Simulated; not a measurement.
# O4Zr2, a composed functional: a self-consistent calculation at fixed positions

Program: an electronic-structure code (development build), plane waves with its own PAW datasets. The cell is strained, with displaced atoms. It was generated, and needn't be a real material.

## Input

Lengths are in Å, energies in eV and positions fractional. Keys for the starting density, mixing and convergence are left out.

```yaml
crystal:
  lattice:
    - [3.5210636, 0.01671958, -0.00224843]
    - [0.01671958, 3.35265231, -0.05537844]
    - [-0.00324392, -0.07989718, 5.03163849]
  atoms:
    - { symbol: O, position: [0.0028115, 0.48986983, 0.05037436] }
    - { symbol: O, position: [0.98882216, 0.49094843, 0.5414663] }
    - { symbol: O, position: [0.50068543, 0.99814387, 0.45539959] }
    - { symbol: O, position: [0.51411283, 0.99683792, 0.95443148] }
    - { symbol: Zr, position: [0.0095522, 0.00632643, 0.99910155] }
    - { symbol: Zr, position: [0.51151783, 0.51239443, 0.50428898] }
kpoints:
  mp_grid: { grid: [3, 4, 2], shift: [0, 0, 0] }
magnetization:
  spin_polarized: false
scf:
  occupations: { method: fermi_dirac }
hamiltonian:
  pseudopotentials: { kind: paw }
  xc:
    exchange: pbe
    correlation: pbe
    exx: [{ coeff: 0.255, omega: 1.183 }, { coeff: 0.032 }]
basis:
  ecutwfc: 420
```

## Result

The hybrid ran on the mesh above. Its free energy and density were then corrected to a 5×5×4 mesh, by adding the change that a PBE run showed between the two meshes.

- Free energy: -10633.9565 eV per cell, -1772.3261 eV per atom (its zero depends on the PAW datasets)
- Valence electrons: 48
- k-points at the start of the run: 14
- Spin: not polarised

Electrons near each atom are the smooth valence density's integral over a sphere (radii in Å: O 0.95, Zr 1.40). The spheres may overlap, only waves up to 11 Å⁻¹ are summed, and the values aren't ionic charges.

| Atom | Electrons |
|---|---|
| O 1 | 6.31 |
| O 2 | 6.15 |
| O 3 | 6.30 |
| O 4 | 6.12 |
| Zr 5 | 13.03 |
| Zr 6 | 13.11 |

Long-wave Fourier components of the smooth valence density, as its integral over the cell times exp(-iG·r), in electrons:

| h k l | d, Å | Re | Im |
|---|---|---|---|
| 0 0 1 | 5.030 | -0.11 | 0.06 |
| 1 0 0 | 3.521 | 0.00 | 0.82 |
| 0 1 0 | 3.351 | 0.03 | -0.17 |
| 1 0 -1 | 2.886 | 11.7 | -0.40 |
| 1 0 1 | 2.883 | 11.2 | -1.17 |
| 0 1 -1 | 2.832 | 11.3 | -0.79 |
| 0 1 1 | 2.748 | 10.8 | -0.49 |
| 0 0 2 | 2.515 | 23.6 | -0.28 |
| 1 1 0 | 2.439 | -6.68 | -1.58 |
| 1 -1 0 | 2.416 | -6.60 | 0.68 |
| 1 1 -1 | 2.216 | 0.06 | 0.41 |
| 1 -1 1 | 2.197 | 0.11 | 0.85 |
| 1 1 1 | 2.174 | 0.07 | 1.04 |
| 1 -1 -1 | 2.159 | 0.08 | 0.20 |

This state isn't known to be the ground state.
